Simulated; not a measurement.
# S4K2Cr2, r2SCAN +U: a self-consistent calculation at fixed positions

Program: an electronic-structure code (development build), plane waves with its own PAW datasets. The cell is strained, with displaced atoms. It was generated, and needn't be a real material.

## Input

Lengths are in Å, energies in eV and positions fractional. Keys for the starting density, mixing and convergence are left out.

```yaml
crystal:
  lattice:
    - [5.570251, 3.192184, 0.042736]
    - [-1.81769, 3.124529, 0.01424]
    - [1.884527, 1.112156, 7.309681]
  atoms:
    - { symbol: S, position: [0.20553, 0.493574, 0.831493] }
    - { symbol: S, position: [0.68861, 0.964045, 0.834243] }
    - { symbol: S, position: [0.294639, 0.00616, 0.173037] }
    - { symbol: S, position: [0.738351, 0.499703, 0.173652] }
    - { symbol: K, position: [0.97802, 0.503736, 0.525547] }
    - { symbol: K, position: [0.507883, 0.044818, 0.505063] }
    - { symbol: Cr, position: [0.026336, 0.989328, 0.996233] }
    - { symbol: Cr, position: [0.503609, 0.459581, 0.985755] }
kpoints:
  mp_grid: { grid: [3, 5, 3], shift: [0.5, 0.5, 0.5] }
magnetization:
  spin_polarized: true
scf:
  occupations: { method: fermi_dirac }
hamiltonian:
  pseudopotentials: { kind: paw }
  xc: r2scan
  hubbard:
    projectors: all-electron-ortho-atomic
    sites: [{ species: Cr, l: d, u_eff: 5.32 }]
basis:
  ecutwfc: 500
```

## Result

- Free energy: -13476.9384 eV per cell, -1684.6173 eV per atom (its zero depends on the PAW datasets)
- Energy extrapolated to zero smearing: -13476.9365 eV per cell
- Valence electrons: 70
- k-points at the start of the run: 23
- Spin: collinear
- Total spin moment of the cell: about 6.0 μB

Electrons near each atom are the smooth valence density's integral over a sphere (radii in Å: S 1.32, K 1.40, Cr 1.40). The spheres may overlap, only waves up to 11 Å⁻¹ are summed, and the values aren't ionic charges. The spin moments are the program's own, from other spheres that don't overlap.

| Atom | Electrons | Spin moment, μB |
|---|---|---|
| S 1 | 5.53 | -0.20 |
| S 2 | 5.53 | -0.20 |
| S 3 | 5.43 | -0.24 |
| S 4 | 5.37 | -0.27 |
| K 5 | 7.85 | -0.01 |
| K 6 | 7.88 | -0.01 |
| Cr 7 | 13.14 | 3.23 |
| Cr 8 | 13.49 | 3.00 |

Long-wave Fourier components of the smooth valence density, as the integral over the cell of the density times exp(-iG·r), in electrons:

| h k l | d, Å | Re | Im |
|---|---|---|---|
| 0 0 1 | 7.295 | 20.2 | 2.73 |
| 1 0 0 | 6.138 | -2.52 | -0.32 |
| 1 0 1 | 5.569 | -0.80 | -1.81 |
| 1 0 -1 | 4.137 | -0.96 | -3.67 |
| 0 0 2 | 3.647 | 24.1 | 0.42 |
| 1 0 2 | 3.639 | 0.97 | -2.54 |
| 0 1 0 | 3.615 | 0.00 | -2.91 |
| 0 1 1 | 3.249 | 0.10 | -1.57 |
| 0 1 -1 | 3.229 | 0.84 | 1.17 |
| 2 0 1 | 3.182 | 7.63 | -2.89 |
| 1 -1 0 | 3.126 | 6.60 | -6.82 |
| 1 1 0 | 3.103 | 5.41 | 1.90 |
| 2 0 0 | 3.069 | 18.9 | -5.02 |
| 1 -1 1 | 3.034 | 18.3 | -3.07 |

This state isn't known to be the ground state.
